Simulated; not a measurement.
# Pr4Mn4Si2H2, PBE +U: a self-consistent calculation at fixed positions

Program: an electronic-structure code (development build), plane waves with its own PAW datasets. The cell is a known structure type with other elements put in, at an estimated volume. It was generated, and needn't be a real material.

## Input

Lengths are in Å, energies in eV and positions fractional. Keys for the starting density, mixing and convergence are left out.

```yaml
crystal:
  lattice:
    - [-2.03362576, 3.10238777, 4.56698289]
    - [4.06725152, 0.0, 0.0]
    - [4.06725152, 6.20477555, -9.13396578]
  atoms:
    - { symbol: Pr, position: [0.30991, 0.80991, 0.345045], spin: 2.0 }
    - { symbol: Pr, position: [0.30991, 0.80991, 0.845045], spin: 2.0 }
    - { symbol: Pr, position: [0.69009, 0.19009, 0.154955], spin: 2.0 }
    - { symbol: Pr, position: [0.69009, 0.19009, 0.654955], spin: 2.0 }
    - { symbol: Mn, position: [0.7956, 0.5, 0.3978], spin: 4.5 }
    - { symbol: Mn, position: [0.7956, 0.5, 0.8978], spin: 4.5 }
    - { symbol: Mn, position: [0.2044, 0.5, 0.1022], spin: 4.5 }
    - { symbol: Mn, position: [0.2044, 0.5, 0.6022], spin: 4.5 }
    - { symbol: Si, position: [0.0, 0.0, 0.0] }
    - { symbol: Si, position: [0.0, 0.0, 0.5] }
    - { symbol: H, position: [0.5, 0.5, 0.25] }
    - { symbol: H, position: [0.5, 0.5, 0.75] }
kpoints:
  mp_grid: { grid: [4, 5, 2], shift: [0.5, 0.0, 0.0] }
magnetization:
  spin_polarized: true
scf:
  occupations: { method: fermi_dirac }
hamiltonian:
  pseudopotentials: { kind: paw }
  xc: pbe
  hubbard:
    projectors: all-electron-ortho-atomic
    sites:
      - { species: Mn, l: d, u_eff: 1.33 }
      - { species: Pr, l: f, u_eff: 2.88 }
basis:
  ecutwfc: 420
```

## Result

- Free energy: -44633.0964 eV per cell, -3719.4247 eV per atom (its zero depends on the PAW datasets)
- Energy extrapolated to zero smearing: -44632.9186 eV per cell
- Valence electrons: 122
- k-points at the start of the run: 20 (the crystal's symmetry wasn't imposed)
- Spin: collinear
- Total spin moment of the cell: about 0.0 μB

Electrons near each atom are the smooth valence density's integral over a sphere (radii in Å: Pr 1.40, Mn 1.40, Si 1.40, H 0.66). The spheres may overlap, only waves up to 11 Å⁻¹ are summed, and the values aren't ionic charges. The spin moments are the program's own, from other spheres that don't overlap.

| Atom | Electrons | Spin moment, μB |
|---|---|---|
| Pr 1 | 10.42 | 2.11 |
| Pr 2 | 10.42 | -2.11 |
| Pr 3 | 10.42 | 2.11 |
| Pr 4 | 10.42 | -2.11 |
| Mn 5 | 14.55 | -2.73 |
| Mn 6 | 14.55 | 2.73 |
| Mn 7 | 14.55 | -2.73 |
| Mn 8 | 14.55 | 2.73 |
| Si 9 | 3.54 | 0.00 |
| Si 10 | 3.54 | 0.00 |
| H 11 | 0.67 | 0.00 |
| H 12 | 0.67 | 0.00 |

Long-wave Fourier components of the smooth valence density, as its integral over the cell times exp(-iG·r), in electrons:

| h k l | d, Å | Re | Im |
|---|---|---|---|
| 0 0 2 | 5.133 | 4.60 | 0.00 |
| 1 0 0 | 5.133 | 4.58 | 0.00 |
| 1 0 -2 | 4.567 | 31.5 | 0.00 |
| 0 1 0 | 3.716 | -33.9 | 0.00 |
| 1 -1 -2 | 3.716 | -33.9 | 0.00 |
| 0 1 2 | 3.402 | -34.5 | 0.00 |
| 1 -1 0 | 3.402 | -34.5 | 0.00 |
| 1 0 2 | 3.102 | -8.59 | 0.00 |
| 1 0 -4 | 2.733 | 28.9 | 0.00 |
| 2 0 -2 | 2.733 | 28.9 | 0.00 |
| 0 1 -2 | 2.728 | 5.85 | 0.00 |
| 1 -1 -4 | 2.728 | 5.79 | 0.00 |
| 1 1 0 | 2.728 | 5.78 | 0.00 |
| 2 -1 -2 | 2.728 | 5.76 | 0.00 |

This state isn't known to be the ground state. An open f shell has many self-consistent states, and a run often ends in a higher one.
